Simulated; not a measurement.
# Mn3Gd3Mg3, r2SCAN: a self-consistent calculation at fixed positions

Program: an electronic-structure code (development build), plane waves with its own PAW datasets. The cell is a known structure type with other elements put in, at an estimated volume. It was generated, and needn't be a real material.

## Input

Lengths are in Å, energies in eV and positions fractional. Keys for the starting density, mixing and convergence are left out.

```yaml
crystal:
  lattice:
    - [7.51901073, 0.0, 0.0]
    - [-3.75950537, 6.51165745, 0.0]
    - [0.0, 0.0, 4.05070337]
  atoms:
    - { symbol: Mn, position: [0.3333, 0.6667, 0.5], spin: 4.5 }
    - { symbol: Mn, position: [0.6667, 0.3333, 0.5], spin: 4.5 }
    - { symbol: Gd, position: [0.41365, 0.0, 0.0], spin: 7.0 }
    - { symbol: Gd, position: [0.58635, 0.58635, 0.0], spin: 7.0 }
    - { symbol: Gd, position: [0.0, 0.41365, 0.0], spin: 7.0 }
    - { symbol: Mn, position: [0.0, 0.0, 0.0], spin: 4.5 }
    - { symbol: Mg, position: [0.7574, 0.0, 0.5], spin: 0.0 }
    - { symbol: Mg, position: [0.2426, 0.2426, 0.5], spin: 0.0 }
    - { symbol: Mg, position: [0.0, 0.7574, 0.5], spin: 0.0 }
kpoints:
  mp_grid: { grid: [3, 3, 5], shift: [0.0, 0.0, 0.0] }
magnetization:
  spin_polarized: true
scf:
  occupations: { method: fermi_dirac }
hamiltonian:
  pseudopotentials: { kind: paw }
  xc: r2scan
basis:
  ecutwfc: 500
```

## Result

- Free energy: -45529.5498 eV per cell, -5058.8389 eV per atom (its zero depends on the PAW datasets)
- Energy extrapolated to zero smearing: -45529.3968 eV per cell
- Valence electrons: 129
- k-points at the start of the run: 12
- Spin: collinear
- Total spin moment of the cell: about 12.3 μB

Electrons near each atom are the smooth valence density's integral over a sphere (radii in Å: Mn 1.40, Gd 1.40, Mg 1.40). The spheres may overlap, only waves up to 11 Å⁻¹ are summed, and the values aren't ionic charges. The spin moments are the program's own, from other spheres that don't overlap.

| Atom | Electrons | Spin moment, μB |
|---|---|---|
| Mn 1 | 14.16 | -3.87 |
| Mn 2 | 14.16 | -3.87 |
| Gd 3 | 15.74 | 7.37 |
| Gd 4 | 15.74 | 7.37 |
| Gd 5 | 15.74 | 7.37 |
| Mn 6 | 14.19 | -4.02 |
| Mg 7 | 9.09 | 0.05 |
| Mg 8 | 9.09 | 0.05 |
| Mg 9 | 9.09 | 0.05 |

Long-wave Fourier components of the smooth valence density, as its integral over the cell times exp(-iG·r), in electrons:

| h k l | d, Å | Re | Im |
|---|---|---|---|
| 1 0 0 | 6.512 | -1.22 | 0.00 |
| 0 1 0 | 6.512 | -1.22 | 0.00 |
| 1 -1 0 | 6.512 | -1.24 | 0.00 |
| 0 0 1 | 4.051 | 2.42 | 0.00 |
| 1 1 0 | 3.760 | 12.6 | -8.60 |
| 2 -1 0 | 3.760 | 12.6 | 8.60 |
| 1 -2 0 | 3.760 | 12.6 | -8.60 |
| 1 0 1 | 3.439 | 5.83 | 0.00 |
| 1 0 -1 | 3.439 | 5.83 | 0.00 |
| 0 1 1 | 3.439 | 5.83 | 0.00 |
| 0 1 -1 | 3.439 | 5.83 | 0.00 |
| 1 -1 1 | 3.439 | 5.84 | 0.00 |
| 1 -1 -1 | 3.439 | 5.84 | 0.00 |
| 2 0 0 | 3.256 | 14.1 | 0.00 |

This state isn't known to be the ground state.
